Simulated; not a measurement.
# Ru2PrGe2S4HgIn2, PBE: a self-consistent calculation at fixed positions

Program: an electronic-structure code (development build), plane waves with its own PAW datasets. The cell is a stack of two films. It was generated, and needn't be a real material.

## Input

Lengths are in Å, energies in eV and positions fractional. Keys for the starting density, mixing and convergence are left out.

```yaml
crystal:
  lattice:
    - [6.171626, 0.130741, -0.090661]
    - [1.924255, 4.622031, 0.040773]
    - [-0.147089, 0.154692, 10.07932]
  atoms:
    - { symbol: Ru, position: [0.755256, 0.933358, 0.121106] }
    - { symbol: Ru, position: [0.899377, 0.393797, 0.266107] }
    - { symbol: Pr, position: [0.220164, 0.272927, 0.039188] }
    - { symbol: Ge, position: [0.509314, 0.586135, 0.166099] }
    - { symbol: Ge, position: [0.088142, 0.798332, 0.222699] }
    - { symbol: S, position: [0.756462, 0.908846, 0.727811] }
    - { symbol: S, position: [0.216556, 0.18082, 0.539719] }
    - { symbol: S, position: [0.585844, 0.538003, 0.447948] }
    - { symbol: S, position: [0.385821, 0.622102, 0.893405] }
    - { symbol: Hg, position: [0.871524, 0.632366, 0.508119] }
    - { symbol: In, position: [0.499207, 0.284166, 0.670966] }
    - { symbol: In, position: [0.108804, 0.018865, 0.789055] }
kpoints:
  mp_grid: { grid: [3, 4, 2], shift: [0.0, 0.5, 0.0] }
magnetization:
  spin_polarized: false
scf:
  occupations: { method: fermi_dirac }
  lower_state_search: "off"
hamiltonian:
  pseudopotentials: { kind: paw }
  xc: pbe
basis:
  ecutwfc: 420
```

## Result

- Free energy: -55893.1592 eV per cell, -4657.7633 eV per atom (its zero depends on the PAW datasets)
- Energy extrapolated to zero smearing: -55892.8481 eV per cell
- Valence electrons: 143
- k-points at the start of the run: 12
- Spin: not polarised

Electrons near each atom are the smooth valence density's integral over a sphere (radii in Å: Ru 1.40, Pr 1.40, Ge 1.40, S 1.32, Hg 1.40, In 1.40). The spheres may overlap, only waves up to 11 Å⁻¹ are summed, and the values aren't ionic charges.

| Atom | Electrons |
|---|---|
| Ru 1 | 15.13 |
| Ru 2 | 15.02 |
| Pr 3 | 10.45 |
| Ge 4 | 12.99 |
| Ge 5 | 13.39 |
| S 6 | 5.79 |
| S 7 | 5.34 |
| S 8 | 5.62 |
| S 9 | 5.43 |
| Hg 10 | 18.98 |
| In 11 | 11.97 |
| In 12 | 11.66 |

Long-wave Fourier components of the smooth valence density, as its integral over the cell times exp(-iG·r), in electrons:

| h k l | d, Å | Re | Im |
|---|---|---|---|
| 0 0 1 | 10.072 | 1.06 | -21.3 |
| 1 0 0 | 5.644 | 14.5 | 11.4 |
| 0 0 2 | 5.036 | -15.4 | -31.1 |
| 1 0 -1 | 5.008 | -21.8 | -2.92 |
| 1 0 1 | 4.844 | 6.18 | -26.7 |
| 0 1 0 | 4.579 | -10.9 | 9.17 |
| 1 1 0 | 4.574 | -3.85 | 1.09 |
| 0 1 1 | 4.218 | 32.2 | 15.8 |
| 1 1 -1 | 4.166 | 22.3 | 6.85 |
| 1 1 1 | 4.164 | 8.00 | 2.97 |
| 0 1 -1 | 4.120 | 0.75 | -18.3 |
| 1 0 -2 | 3.833 | -14.7 | -9.54 |
| 1 0 2 | 3.687 | 4.53 | 14.1 |
| 0 1 2 | 3.441 | -9.07 | -2.12 |

This state isn't known to be the ground state.
